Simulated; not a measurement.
# Rh2Bi2, PBE0: a self-consistent calculation at fixed positions

Program: an electronic-structure code (development build), plane waves with its own PAW datasets. The cell is a crystal's, with a point defect. It was generated, and needn't be a real material.

## Input

Lengths are in Å, energies in eV and positions fractional. Keys for the starting density, mixing and convergence are left out.

```yaml
crystal:
  lattice:
    - [4.079975, 0.027693, 0.000942]
    - [-2.016004, 3.487683, 0.051573]
    - [0.001303, 0.083126, 5.553809]
  atoms:
    - { symbol: Rh, position: [0.025579, 0.028093, 0.023737] }
    - { symbol: Bi, position: [0.036414, 0.002662, 0.543652] }
    - { symbol: Bi, position: [0.306599, 0.69397, 0.232326] }
    - { symbol: Rh, position: [0.651758, 0.305994, 0.742858] }
kpoints:
  mp_grid: { grid: [3, 3, 2], shift: [0, 0, 0] }
magnetization:
  spin_polarized: false
scf:
  occupations: { method: fermi_dirac }
hamiltonian:
  pseudopotentials: { kind: paw }
  xc: pbe0
basis:
  ecutwfc: 420
```

## Result

The hybrid ran on the mesh above. Its free energy and density were then corrected to a 5×5×3 mesh, by adding the change that a PBE run showed between the two meshes.

- Free energy: -37600.6737 eV per cell, -9400.1684 eV per atom (its zero depends on the PAW datasets)
- Valence electrons: 64
- k-points at the start of the run: 10
- Spin: not polarised

Electrons near each atom are the smooth valence density's integral over a sphere (radii in Å: Rh 1.40, Bi 1.40). The spheres may overlap, only waves up to 11 Å⁻¹ are summed, and the values aren't ionic charges.

| Atom | Electrons |
|---|---|
| Rh 1 | 16.60 |
| Bi 2 | 13.22 |
| Bi 3 | 13.13 |
| Rh 4 | 16.46 |

Long-wave Fourier components of the smooth valence density, as its integral over the cell times exp(-iG·r), in electrons:

| h k l | d, Å | Re | Im |
|---|---|---|---|
| 0 0 1 | 5.552 | 3.66 | 3.85 |
| 1 0 0 | 3.546 | 10.7 | -2.79 |
| 1 -1 0 | 3.504 | 7.24 | -5.78 |
| 0 1 0 | 3.500 | 13.7 | -5.04 |
| 1 0 1 | 3.009 | -12.8 | -4.31 |
| 0 1 1 | 3.002 | 20.0 | -0.95 |
| 1 -1 -1 | 2.983 | -11.5 | 2.42 |
| 1 0 -1 | 2.968 | 18.9 | 1.82 |
| 1 -1 1 | 2.944 | 17.0 | 2.91 |
| 0 1 -1 | 2.922 | -14.0 | 0.08 |
| 0 0 2 | 2.776 | -1.27 | -9.35 |
| 0 1 2 | 2.207 | 16.0 | -3.30 |
| 1 0 2 | 2.202 | 16.3 | -7.75 |
| 1 -1 -2 | 2.192 | 20.2 | 5.78 |

This state isn't known to be the ground state.
